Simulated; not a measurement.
# Sr4Tl2As4, PBE: a self-consistent calculation at fixed positions

Program: an electronic-structure code (development build), plane waves with its own PAW datasets. The cell is a known structure type with other elements put in, at an estimated volume. It was generated, and needn't be a real material.

## Input

Lengths are in Å, energies in eV and positions fractional. Keys for the starting density, mixing and convergence are left out.

```yaml
crystal:
  lattice:
    - [4.547524, 0.0, 0.0]
    - [2.273762, -8.645194, 0.0]
    - [0.0, 0.0, -7.761957]
  atoms:
    - { symbol: Sr, position: [0.29708, 0.40584, 0.39476] }
    - { symbol: Sr, position: [0.70292, 0.59416, 0.89476] }
    - { symbol: Sr, position: [0.46603, 0.06794, 0.73448] }
    - { symbol: Sr, position: [0.53397, 0.93206, 0.23448] }
    - { symbol: Tl, position: [0.09575, 0.8085, 0.57788] }
    - { symbol: Tl, position: [0.90425, 0.1915, 0.07788] }
    - { symbol: As, position: [0.06294, 0.87412, 0.94128] }
    - { symbol: As, position: [0.93706, 0.12588, 0.44128] }
    - { symbol: As, position: [0.32509, 0.34982, 0.98596] }
    - { symbol: As, position: [0.67491, 0.65018, 0.48596] }
kpoints:
  mp_grid: { grid: [4, 2, 3], shift: [0.5, 0.0, 0.0] }
magnetization:
  spin_polarized: false
scf:
  occupations: { method: gaussian, width: 0.0105 }
  lower_state_search: "off"
hamiltonian:
  pseudopotentials: { kind: paw }
  xc: pbe
basis:
  ecutwfc: 420
```

## Result

- Free energy: -56497.0518 eV per cell, -5649.7052 eV per atom (its zero depends on the PAW datasets)
- Energy extrapolated to zero smearing: -56497.0516 eV per cell
- Valence electrons: 126
- k-points at the start of the run: 8
- Spin: not polarised

Electrons near each atom are the smooth valence density's integral over a sphere (radii in Å: Sr 1.40, Tl 1.40, As 1.40). The spheres may overlap, only waves up to 11 Å⁻¹ are summed, and the values aren't ionic charges.

| Atom | Electrons |
|---|---|
| Sr 1 | 8.00 |
| Sr 2 | 8.00 |
| Sr 3 | 8.05 |
| Sr 4 | 8.05 |
| Tl 5 | 11.39 |
| Tl 6 | 11.39 |
| As 7 | 14.02 |
| As 8 | 14.02 |
| As 9 | 14.07 |
| As 10 | 14.07 |

Long-wave Fourier components of the smooth valence density, as its integral over the cell times exp(-iG·r), in electrons:

| h k l | d, Å | Re | Im |
|---|---|---|---|
| 0 1 0 | 8.645 | 13.4 | 0.00 |
| 0 1 1 | 5.776 | -13.3 | -14.1 |
| 0 1 -1 | 5.776 | 13.3 | -14.1 |
| 1 0 0 | 4.398 | 10.5 | 0.00 |
| 1 1 0 | 4.398 | 10.5 | 0.00 |
| 0 2 0 | 4.323 | -8.30 | 0.00 |
| 0 0 2 | 3.881 | 41.3 | 14.8 |
| 1 0 1 | 3.826 | 5.16 | -11.4 |
| 1 0 -1 | 3.826 | -5.16 | -11.4 |
| 1 1 1 | 3.826 | -5.16 | 11.4 |
| 1 1 -1 | 3.826 | 5.16 | 11.4 |
| 0 2 1 | 3.776 | -0.32 | 25.8 |
| 0 2 -1 | 3.776 | 0.32 | 25.8 |
| 1 2 0 | 3.570 | 26.5 | 0.00 |

This state isn't known to be the ground state.
